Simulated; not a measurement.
# C2H8N4O2, PBE: a self-consistent calculation at fixed positions

Program: an electronic-structure code (development build), plane waves with its own PAW datasets. The cell matches entry 9017317 of the Crystallography Open Database, at 1.011 times its volume per atom.

## Input

Lengths are in Å, energies in eV and positions fractional. Keys for the starting density, mixing and convergence are left out.

```yaml
crystal:
  lattice:
    - [5.5902408, 0.0, 0.0]
    - [0.0, 5.5902408, 0.0]
    - [0.0, 0.0, 4.7050357]
  atoms:
    - { symbol: C, position: [0.0, 0.5, 0.3265] }
    - { symbol: C, position: [0.5, 0.0, 0.6735] }
    - { symbol: H, position: [0.2569, 0.7569, 0.2832] }
    - { symbol: H, position: [0.7569, 0.7431, 0.7168] }
    - { symbol: H, position: [0.7431, 0.2431, 0.2832] }
    - { symbol: H, position: [0.2431, 0.2569, 0.7168] }
    - { symbol: H, position: [0.1438, 0.6438, 0.9629] }
    - { symbol: H, position: [0.6438, 0.8562, 0.0371] }
    - { symbol: H, position: [0.8562, 0.3562, 0.9629] }
    - { symbol: H, position: [0.3562, 0.1438, 0.0371] }
    - { symbol: "N", position: [0.1455, 0.6455, 0.1771] }
    - { symbol: "N", position: [0.6455, 0.8545, 0.8229] }
    - { symbol: "N", position: [0.8545, 0.3545, 0.1771] }
    - { symbol: "N", position: [0.3545, 0.1455, 0.8229] }
    - { symbol: O, position: [0.0, 0.5, 0.5954] }
    - { symbol: O, position: [0.5, 0.0, 0.4046] }
kpoints:
  mp_grid: { grid: [3, 3, 4], shift: [0.0, 0.0, 0.0] }
magnetization:
  spin_polarized: false
scf:
  occupations: { method: tetrahedron }
hamiltonian:
  pseudopotentials: { kind: paw }
  xc: pbe
basis:
  ecutwfc: 420
```

## Result

- Free energy: -3303.1843 eV per cell, -206.4490 eV per atom (its zero depends on the PAW datasets)
- Valence electrons: 48
- k-points at the start of the run: 9
- Spin: not polarised

Electrons near each atom are the smooth valence density's integral over a sphere (radii in Å: C 1.06, H 0.66, N 1.02, O 0.95). The spheres may overlap, only waves up to 11 Å⁻¹ are summed, and the values aren't ionic charges.

| Atom | Electrons |
|---|---|
| C 1 | 5.57 |
| C 2 | 5.57 |
| H 3 | 0.95 |
| H 4 | 0.95 |
| H 5 | 0.95 |
| H 6 | 0.95 |
| H 7 | 0.96 |
| H 8 | 0.96 |
| H 9 | 0.96 |
| H 10 | 0.96 |
| N 11 | 5.64 |
| N 12 | 5.64 |
| N 13 | 5.64 |
| N 14 | 5.64 |
| O 15 | 5.97 |
| O 16 | 5.97 |

Long-wave Fourier components of the smooth valence density, as its integral over the cell times exp(-iG·r), in electrons:

| h k l | d, Å | Re | Im |
|---|---|---|---|
| 0 0 1 | 4.705 | -1.66 | 0.00 |
| 1 1 0 | 3.953 | -22.5 | 0.00 |
| 1 -1 0 | 3.953 | -22.5 | 0.00 |
| 0 1 1 | 3.600 | 0.00 | 6.86 |
| 0 1 -1 | 3.600 | 0.00 | -6.86 |
| 1 0 1 | 3.600 | 0.00 | -6.86 |
| 1 0 -1 | 3.600 | 0.00 | 6.86 |
| 1 1 1 | 3.026 | 6.34 | -9.72 |
| 1 1 -1 | 3.026 | 6.34 | 9.72 |
| 1 -1 1 | 3.026 | 6.34 | 9.72 |
| 1 -1 -1 | 3.026 | 6.34 | -9.72 |
| 0 2 0 | 2.795 | 6.57 | 0.00 |
| 2 0 0 | 2.795 | 6.57 | 0.00 |
| 1 2 0 | 2.500 | -10.3 | 0.00 |

This state isn't known to be the ground state.
